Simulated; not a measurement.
# Si4Hf4Pt4, r2SCAN: a self-consistent calculation at fixed positions

Program: an electronic-structure code (development build), plane waves with its own PAW datasets. The cell is strained, with displaced atoms. It was generated, and needn't be a real material.

## Input

Lengths are in Å, energies in eV and positions fractional. Keys for the starting density, mixing and convergence are left out.

```yaml
crystal:
  lattice:
    - [6.745934, 0.136845, 0.107809]
    - [0.081137, 3.828528, -0.001417]
    - [0.123563, -0.002739, 7.596372]
  atoms:
    - { symbol: Si, position: [0.770964, 0.223142, 0.618842] }
    - { symbol: Si, position: [0.759255, 0.712353, 0.106915] }
    - { symbol: Si, position: [0.275883, 0.236753, 0.879048] }
    - { symbol: Si, position: [0.248547, 0.74223, 0.365693] }
    - { symbol: Hf, position: [0.041734, 0.23583, 0.149379] }
    - { symbol: Hf, position: [0.50267, 0.764518, 0.656809] }
    - { symbol: Hf, position: [0.530995, 0.254587, 0.318584] }
    - { symbol: Hf, position: [0.960544, 0.727723, 0.822149] }
    - { symbol: Pt, position: [0.143917, 0.236765, 0.561176] }
    - { symbol: Pt, position: [0.33509, 0.769693, 0.085756] }
    - { symbol: Pt, position: [0.655586, 0.232587, 0.950994] }
    - { symbol: Pt, position: [0.870947, 0.75156, 0.426895] }
kpoints:
  mp_grid: { grid: [3, 5, 3], shift: [0.5, 0.5, 0.5] }
magnetization:
  spin_polarized: false
scf:
  occupations: { method: fermi_dirac, width: 0.0321 }
  lower_state_search: "off"
hamiltonian:
  pseudopotentials: { kind: paw }
  xc: r2scan
basis:
  ecutwfc: 500
```

## Result

- Free energy: -115647.5084 eV per cell, -9637.2924 eV per atom (its zero depends on the PAW datasets)
- Energy extrapolated to zero smearing: -115647.5080 eV per cell
- Valence electrons: 192
- k-points at the start of the run: 23
- Spin: not polarised

Electrons near each atom are the smooth valence density's integral over a sphere (radii in Å: Si 1.40, Hf 1.40, Pt 1.40). The spheres may overlap, only waves up to 11 Å⁻¹ are summed, and the values aren't ionic charges.

| Atom | Electrons |
|---|---|
| Si 1 | 3.94 |
| Si 2 | 4.04 |
| Si 3 | 3.76 |
| Si 4 | 4.16 |
| Hf 5 | 24.12 |
| Hf 6 | 23.96 |
| Hf 7 | 23.98 |
| Hf 8 | 24.04 |
| Pt 9 | 17.20 |
| Pt 10 | 17.44 |
| Pt 11 | 17.32 |
| Pt 12 | 17.25 |

Long-wave Fourier components of the smooth valence density, as the integral over the cell of the density times exp(-iG·r), in electrons:

| h k l | d, Å | Re | Im |
|---|---|---|---|
| 0 0 1 | 7.593 | 1.54 | -4.20 |
| 1 0 0 | 6.739 | 2.93 | 3.16 |
| 1 0 1 | 5.123 | 3.34 | 2.41 |
| 1 0 -1 | 4.961 | 18.1 | -4.47 |
| 0 1 0 | 3.826 | 4.42 | -0.18 |
| 0 0 2 | 3.797 | -4.25 | -9.20 |
| 0 1 -1 | 3.419 | 40.9 | -4.82 |
| 0 1 1 | 3.414 | -40.3 | -7.38 |
| 1 1 0 | 3.388 | -6.98 | -0.86 |
| 2 0 0 | 3.369 | 49.0 | -7.48 |
| 1 0 2 | 3.354 | -28.6 | 1.21 |
| 1 -1 0 | 3.269 | 1.13 | -3.44 |
| 1 0 -2 | 3.263 | 37.3 | -4.30 |
| 2 0 1 | 3.117 | -10.0 | 2.65 |

This state isn't known to be the ground state.
